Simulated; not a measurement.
# K2SnCl6, LDA: a self-consistent calculation at fixed positions

Program: an electronic-structure code (development build), plane waves with its own PAW datasets. The cell matches entry 1010077 of the Crystallography Open Database, at 1.021 times its volume per atom.

## Input

Lengths are in Å, energies in eV and positions fractional. Keys for the starting density, mixing and convergence are left out.

```yaml
crystal:
  lattice:
    - [0.0, 5.015198, 5.015198]
    - [5.015198, 0.0, 5.015198]
    - [5.015198, 5.015198, 0.0]
  atoms:
    - { symbol: K, position: [0.25, 0.25, 0.25] }
    - { symbol: K, position: [0.75, 0.75, 0.75] }
    - { symbol: Sn, position: [0.0, 0.0, 0.0] }
    - { symbol: Cl, position: [0.755, 0.245, 0.245] }
    - { symbol: Cl, position: [0.245, 0.755, 0.245] }
    - { symbol: Cl, position: [0.245, 0.755, 0.755] }
    - { symbol: Cl, position: [0.755, 0.245, 0.755] }
    - { symbol: Cl, position: [0.245, 0.245, 0.755] }
    - { symbol: Cl, position: [0.755, 0.755, 0.245] }
kpoints:
  mp_grid: { grid: [3, 3, 3], shift: [0.0, 0.0, 0.0] }
magnetization:
  spin_polarized: false
scf:
  occupations: { method: fermi_dirac }
  lower_state_search: "off"
hamiltonian:
  pseudopotentials: { kind: paw }
  xc: lda
basis:
  ecutwfc: 420
```

## Result

- Free energy: -15149.3501 eV per cell, -1683.2611 eV per atom (its zero depends on the PAW datasets)
- Energy extrapolated to zero smearing: -15149.3501 eV per cell
- Valence electrons: 74
- k-points at the start of the run: 4
- Spin: not polarised

Electrons near each atom are the smooth valence density's integral over a sphere (radii in Å: K 1.40, Sn 1.40, Cl 1.28). The spheres may overlap, only waves up to 11 Å⁻¹ are summed, and the values aren't ionic charges.

| Atom | Electrons |
|---|---|
| K 1 | 7.77 |
| K 2 | 7.77 |
| Sn 3 | 12.31 |
| Cl 4 | 6.17 |
| Cl 5 | 6.17 |
| Cl 6 | 6.17 |
| Cl 7 | 6.17 |
| Cl 8 | 6.17 |
| Cl 9 | 6.17 |

Long-wave Fourier components of the smooth valence density, as its integral over the cell times exp(-iG·r), in electrons:

| h k l | d, Å | Re | Im |
|---|---|---|---|
| 0 0 1 | 5.791 | 12.7 | 0.00 |
| 0 1 0 | 5.791 | 12.7 | 0.00 |
| 1 0 0 | 5.791 | 12.7 | 0.00 |
| 1 1 1 | 5.791 | 12.7 | 0.00 |
| 0 1 1 | 5.015 | 8.11 | 0.00 |
| 1 0 1 | 5.015 | 8.11 | 0.00 |
| 1 1 0 | 5.015 | 8.11 | 0.00 |
| 0 1 -1 | 3.546 | 11.9 | 0.00 |
| 1 0 -1 | 3.546 | 11.9 | 0.00 |
| 1 1 2 | 3.546 | 11.9 | 0.00 |
| 1 2 1 | 3.546 | 11.9 | 0.00 |
| 1 -1 0 | 3.546 | 11.9 | 0.00 |
| 2 1 1 | 3.546 | 11.9 | 0.00 |
| 0 1 2 | 3.024 | 7.86 | 0.00 |

This state isn't known to be the ground state.
